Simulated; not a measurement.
# La2O2Bi, r2SCAN with spin-orbit coupling: a self-consistent calculation at fixed positions

Program: an electronic-structure code (development build), plane waves with its own PAW datasets. The cell is a known structure type with other elements put in, at an estimated volume. It was generated, and needn't be a real material.

## Input

Lengths are in Å, energies in eV and positions fractional. Keys for the starting density, mixing and convergence are left out.

```yaml
crystal:
  lattice:
    - [0.0, 3.819784, 0.0]
    - [3.819784, 0.0, 0.0]
    - [1.909892, 1.909892, -7.438528]
  atoms:
    - { symbol: La, position: [0.325, 0.325, 0.35] }
    - { symbol: La, position: [0.675, 0.675, 0.65] }
    - { symbol: O, position: [0.147, 0.147, 0.706] }
    - { symbol: O, position: [0.853, 0.853, 0.294] }
    - { symbol: Bi, position: [0.0, 0.0, 0.0] }
kpoints:
  mp_grid: { grid: [5, 5, 3], shift: [0.5, 0.5, 0.5] }
magnetization:
  noncollinear: true
  spin_orbit: true
scf:
  occupations: { method: cold, width: 0.0565 }
hamiltonian:
  pseudopotentials: { kind: paw_fr }
  xc: r2scan
basis:
  ecutwfc: 500
```

## Result

- Free energy: -26019.7995 eV per cell, -5203.9599 eV per atom (its zero depends on the PAW datasets)
- Energy extrapolated to zero smearing: -26019.7978 eV per cell
- Valence electrons: 49
- k-points at the start of the run: 24
- Spin: spinor wavefunctions, with every site's spin moment under 0.01 μB

Electrons near each atom are the smooth valence density's integral over a sphere (radii in Å: La 1.40, O 0.95, Bi 1.40). The spheres may overlap, only waves up to 11 Å⁻¹ are summed, and the values aren't ionic charges.

| Atom | Electrons |
|---|---|
| La 1 | 8.25 |
| La 2 | 8.25 |
| O 3 | 5.66 |
| O 4 | 5.66 |
| Bi 5 | 12.95 |

Long-wave Fourier components of the smooth valence density, as its integral over the cell times exp(-iG·r), in electrons:

| h k l | d, Å | Re | Im |
|---|---|---|---|
| 0 0 1 | 7.439 | -0.54 | 0.00 |
| 0 0 2 | 3.719 | -1.90 | 0.00 |
| 0 1 0 | 3.700 | 10.7 | 0.00 |
| 0 1 1 | 3.700 | 10.7 | 0.00 |
| 1 0 0 | 3.700 | 10.7 | 0.00 |
| 1 0 1 | 3.700 | 10.7 | 0.00 |
| 0 1 2 | 3.026 | 7.49 | 0.00 |
| 0 1 -1 | 3.026 | 7.50 | 0.00 |
| 1 0 2 | 3.026 | 7.49 | 0.00 |
| 1 0 -1 | 3.026 | 7.50 | 0.00 |
| 1 1 1 | 2.701 | 21.8 | 0.00 |
| 1 -1 0 | 2.701 | 21.8 | 0.00 |
| 1 1 0 | 2.539 | 0.90 | 0.00 |
| 1 1 2 | 2.539 | 0.90 | 0.00 |

This state isn't known to be the ground state.
